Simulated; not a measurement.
# Sn2Ni2Ru2, r2SCAN: a self-consistent calculation at fixed positions

Program: an electronic-structure code (development build), plane waves with its own PAW datasets. The cell is a known structure type with other elements put in, then strained and with its atoms displaced. It was generated, and needn't be a real material.

## Input

Lengths are in Å, energies in eV and positions fractional. Keys for the starting density, mixing and convergence are left out.

```yaml
crystal:
  lattice:
    - [2.262347, 3.547511, 0.12098]
    - [-2.105981, 3.457233, 0.062049]
    - [0.074493, 0.133577, 5.224621]
  atoms:
    - { symbol: Sn, position: [0.250806, 0.308785, 0.195308] }
    - { symbol: Sn, position: [0.568642, 0.683319, 0.759724] }
    - { symbol: Ni, position: [0.36549, 0.325742, 0.732795] }
    - { symbol: Ni, position: [0.644942, 0.653698, 0.245913] }
    - { symbol: Ru, position: [0.970132, 0.981382, 0.002528] }
    - { symbol: Ru, position: [0.963273, 0.037418, 0.493294] }
kpoints:
  mp_grid: { grid: [5, 5, 4], shift: [0.0, 0.5, 0.0] }
magnetization:
  spin_polarized: false
scf:
  occupations: { method: fermi_dirac }
  lower_state_search: "off"
hamiltonian:
  pseudopotentials: { kind: paw }
  xc: r2scan
basis:
  ecutwfc: 500
```

## Result

- Free energy: -35545.4626 eV per cell, -5924.2438 eV per atom (its zero depends on the PAW datasets)
- Energy extrapolated to zero smearing: -35545.3851 eV per cell
- Valence electrons: 96
- k-points at the start of the run: 51
- Spin: not polarised

Electrons near each atom are the smooth valence density's integral over a sphere (radii in Å: Sn 1.40, Ni 1.38, Ru 1.40). The spheres may overlap, only waves up to 11 Å⁻¹ are summed, and the values aren't ionic charges.

| Atom | Electrons |
|---|---|
| Sn 1 | 12.99 |
| Sn 2 | 13.16 |
| Ni 3 | 18.65 |
| Ni 4 | 18.21 |
| Ru 5 | 15.62 |
| Ru 6 | 15.43 |

Long-wave Fourier components of the smooth valence density, as its integral over the cell times exp(-iG·r), in electrons:

| h k l | d, Å | Re | Im |
|---|---|---|---|
| 0 0 1 | 5.218 | 3.20 | -0.22 |
| 1 0 0 | 3.774 | -5.40 | -0.23 |
| 0 1 0 | 3.635 | -0.31 | -2.51 |
| 1 1 0 | 3.497 | 3.14 | -2.91 |
| 1 0 1 | 3.133 | 10.4 | -10.6 |
| 0 1 1 | 2.989 | 8.16 | 3.35 |
| 1 0 -1 | 2.988 | -9.62 | 7.01 |
| 0 1 -1 | 2.976 | -9.17 | 2.47 |
| 1 1 1 | 2.975 | -17.3 | 7.47 |
| 1 1 -1 | 2.839 | 12.2 | -3.81 |
| 0 0 2 | 2.609 | -21.0 | -6.62 |
| 1 0 2 | 2.198 | 27.3 | 5.88 |
| 1 -1 0 | 2.182 | 44.5 | 7.15 |
| 1 1 2 | 2.144 | 27.7 | 11.1 |

This state isn't known to be the ground state.
